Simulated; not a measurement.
# BaTiO3, a composed functional: a self-consistent calculation at fixed positions

Program: an electronic-structure code (development build), plane waves with its own PAW datasets. The cell matches entry 2100858 of the Crystallography Open Database, at 1.001 times its volume per atom.

## Input

Lengths are in Å, energies in eV and positions fractional. Keys for the starting density, mixing and convergence are left out.

```yaml
crystal:
  lattice:
    - [4.00152048, 0.0, 0.0]
    - [0.0, 4.00152048, 0.0]
    - [0.0, 0.0, 4.01972831]
  atoms:
    - { symbol: Ba, position: [0.0, 0.0, 0.0] }
    - { symbol: Ti, position: [0.5, 0.5, 0.482], spin: 1.0 }
    - { symbol: O, position: [0.5, 0.5, 0.016] }
    - { symbol: O, position: [0.5, 0.0, 0.515] }
    - { symbol: O, position: [0.0, 0.5, 0.515] }
kpoints:
  mp_grid: { grid: [3, 3, 3], shift: [0, 0, 0] }
magnetization:
  spin_polarized: true
scf:
  occupations: { method: gaussian, width: 0.1335 }
hamiltonian:
  pseudopotentials: { kind: paw }
  xc: { preset: r2scan0, exx: 0.142 }
basis:
  ecutwfc: 500
```

## Result

The hybrid ran on the mesh above. Its free energy and density were then corrected to a 5×5×5 mesh, by adding the change that an r2SCAN run showed between the two meshes.

- Free energy: -10182.4022 eV per cell, -2036.4804 eV per atom (its zero depends on the PAW datasets)
- Valence electrons: 40
- k-points at the start of the run: 6
- Spin: collinear, with every site's spin moment under 0.01 μB

Electrons near each atom are the smooth valence density's integral over a sphere (radii in Å: Ba 1.40, Ti 1.40, O 0.95). The spheres may overlap, only waves up to 11 Å⁻¹ are summed, and the values aren't ionic charges.

| Atom | Electrons |
|---|---|
| Ba 1 | 7.43 |
| Ti 2 | 11.64 |
| O 3 | 5.76 |
| O 4 | 5.76 |
| O 5 | 5.76 |

Long-wave Fourier components of the smooth valence density, as its integral over the cell times exp(-iG·r), in electrons:

| h k l | d, Å | Re | Im |
|---|---|---|---|
| 0 0 1 | 4.020 | -8.44 | -0.53 |
| 0 1 0 | 4.002 | -8.49 | 0.00 |
| 1 0 0 | 4.002 | -8.49 | 0.00 |
| 0 1 1 | 2.836 | 5.42 | 1.23 |
| 0 1 -1 | 2.836 | 5.42 | -1.23 |
| 1 0 1 | 2.836 | 5.42 | 1.23 |
| 1 0 -1 | 2.836 | 5.42 | -1.23 |
| 1 1 0 | 2.829 | 5.41 | 0.00 |
| 1 -1 0 | 2.829 | 5.41 | 0.00 |
| 1 1 1 | 2.314 | 7.17 | -1.72 |
| 1 1 -1 | 2.314 | 7.17 | 1.72 |
| 1 -1 1 | 2.314 | 7.17 | -1.72 |
| 1 -1 -1 | 2.314 | 7.17 | 1.72 |
| 0 0 2 | 2.010 | 14.6 | -0.74 |

This state isn't known to be the ground state. A hybrid can settle in a wrong state on a partly filled d or f shell, so these values are doubtful.
